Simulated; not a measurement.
# Rb2Y2Co2Te6, PBE: a self-consistent calculation at fixed positions

Program: an electronic-structure code (development build), plane waves with its own PAW datasets. The cell is a known structure type with other elements put in, then strained and with its atoms displaced. It was generated, and needn't be a real material.

## Input

Lengths are in Å, energies in eV and positions fractional. Keys for the starting density, mixing and convergence are left out.

```yaml
crystal:
  lattice:
    - [4.27992, 0.110418, -0.044706]
    - [1.929623, -8.141975, 0.079156]
    - [0.118331, 0.141046, -11.514639]
  atoms:
    - { symbol: Rb, position: [0.721752, 0.511793, 0.743297] }
    - { symbol: Rb, position: [0.216962, 0.498638, 0.272252] }
    - { symbol: "Y", position: [0.983289, 0.984178, 0.985583] }
    - { symbol: "Y", position: [0.969576, 0.009649, 0.476444] }
    - { symbol: Co, position: [0.449469, 0.083356, 0.752746] }
    - { symbol: Co, position: [0.478546, 0.930311, 0.226819] }
    - { symbol: Te, position: [0.408421, 0.261876, 0.941326] }
    - { symbol: Te, position: [0.614798, 0.754655, 0.470771] }
    - { symbol: Te, position: [0.600715, 0.727569, 0.048753] }
    - { symbol: Te, position: [0.404834, 0.247002, 0.567271] }
    - { symbol: Te, position: [0.072369, 0.882729, 0.735205] }
    - { symbol: Te, position: [0.934825, 0.124429, 0.250252] }
kpoints:
  mp_grid: { grid: [4, 3, 2], shift: [0.0, 0.5, 0.0] }
magnetization:
  spin_polarized: false
scf:
  occupations: { method: fermi_dirac, width: 0.0653 }
  lower_state_search: "off"
hamiltonian:
  pseudopotentials: { kind: paw }
  xc: pbe
basis:
  ecutwfc: 420
```

## Result

- Free energy: -66372.3025 eV per cell, -5531.0252 eV per atom (its zero depends on the PAW datasets)
- Energy extrapolated to zero smearing: -66372.1820 eV per cell
- Valence electrons: 170
- k-points at the start of the run: 14
- Spin: not polarised

Electrons near each atom are the smooth valence density's integral over a sphere (radii in Å: Rb 1.40, Y 1.40, Co 1.39, Te 1.40). The spheres may overlap, only waves up to 11 Å⁻¹ are summed, and the values aren't ionic charges.

| Atom | Electrons |
|---|---|
| Rb 1 | 7.47 |
| Rb 2 | 7.45 |
| Y 3 | 8.78 |
| Y 4 | 8.93 |
| Co 5 | 16.41 |
| Co 6 | 16.26 |
| Te 7 | 14.14 |
| Te 8 | 14.17 |
| Te 9 | 14.16 |
| Te 10 | 14.21 |
| Te 11 | 14.16 |
| Te 12 | 14.22 |

Long-wave Fourier components of the smooth valence density, as its integral over the cell times exp(-iG·r), in electrons:

| h k l | d, Å | Re | Im |
|---|---|---|---|
| 0 0 1 | 11.510 | -0.35 | 3.99 |
| 0 1 0 | 8.187 | 51.2 | -0.92 |
| 0 1 -1 | 6.748 | -13.1 | 0.99 |
| 0 1 1 | 6.598 | 11.3 | 0.14 |
| 0 0 2 | 5.755 | -11.1 | -4.96 |
| 0 1 -2 | 4.762 | -23.8 | 8.55 |
| 0 1 2 | 4.656 | -13.2 | 3.85 |
| 1 0 0 | 4.189 | -30.6 | -2.99 |
| 0 2 0 | 4.094 | -4.07 | -2.97 |
| 1 1 0 | 4.086 | -16.7 | -2.68 |
| 1 0 1 | 3.969 | 5.93 | -6.22 |
| 1 0 -1 | 3.905 | -13.7 | 4.40 |
| 0 2 -1 | 3.886 | 1.46 | 5.37 |
| 1 1 1 | 3.866 | -18.5 | -3.98 |

This state isn't known to be the ground state.
